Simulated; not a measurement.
# NBa2H, a composed functional: a self-consistent calculation at fixed positions

Program: an electronic-structure code (development build), plane waves with its own PAW datasets. The cell is disordered. It was generated, and needn't be a real material.

## Input

Lengths are in Å, energies in eV and positions fractional. Keys for the starting density, mixing and convergence are left out.

```yaml
crystal:
  lattice:
    - [5.517008, -0.369146, -0.58444]
    - [-0.046984, 4.708919, -1.059462]
    - [-0.302084, -0.576042, 4.199607]
  atoms:
    - { symbol: "N", position: [0.754885, 0.319571, 0.635289] }
    - { symbol: Ba, position: [0.24264, 0.589253, 0.440802] }
    - { symbol: Ba, position: [0.81445, 0.933204, 0.995627] }
    - { symbol: H, position: [0.38296, 0.069594, 0.260914] }
kpoints:
  mp_grid: { grid: [4, 4, 5], shift: [0.0, 0.5, 0.0] }
magnetization:
  spin_polarized: false
scf:
  occupations: { method: fermi_dirac, width: 0.0727 }
  lower_state_search: "off"
hamiltonian:
  pseudopotentials: { kind: paw }
  xc: { exchange: rpbe, correlation: pbe }
basis:
  ecutwfc: 420
```

## Result

- Free energy: -12319.3797 eV per cell, -3079.8449 eV per atom (its zero depends on the PAW datasets)
- Energy extrapolated to zero smearing: -12319.3787 eV per cell
- Valence electrons: 26
- k-points at the start of the run: 40
- Spin: not polarised

Electrons near each atom are the smooth valence density's integral over a sphere (radii in Å: N 1.02, Ba 1.40, H 0.66). The spheres may overlap, only waves up to 11 Å⁻¹ are summed, and the values aren't ionic charges.

| Atom | Electrons |
|---|---|
| N 1 | 4.46 |
| Ba 2 | 7.37 |
| Ba 3 | 7.44 |
| H 4 | 0.59 |

Long-wave Fourier components of the smooth valence density, as its integral over the cell times exp(-iG·r), in electrons:

| h k l | d, Å | Re | Im |
|---|---|---|---|
| 1 0 0 | 5.445 | 2.47 | 3.67 |
| 0 1 0 | 4.493 | -0.60 | 0.94 |
| 0 0 1 | 3.906 | -2.39 | 0.57 |
| 1 -1 0 | 3.685 | -3.34 | 4.54 |
| 0 1 -1 | 3.682 | 5.84 | 2.69 |
| 1 0 -1 | 3.517 | 6.84 | 4.87 |
| 1 1 0 | 3.281 | 4.46 | 5.40 |
| 1 1 -1 | 3.183 | -5.94 | -0.66 |
| 1 -1 1 | 2.933 | 7.39 | -0.74 |
| 1 0 1 | 2.915 | -3.24 | 4.42 |
| 2 0 0 | 2.723 | -7.92 | 2.74 |
| 0 1 1 | 2.529 | 6.89 | 0.72 |
| 1 -1 -1 | 2.484 | 3.70 | 1.54 |
| 2 0 -1 | 2.472 | 1.98 | 2.90 |

This state isn't known to be the ground state.
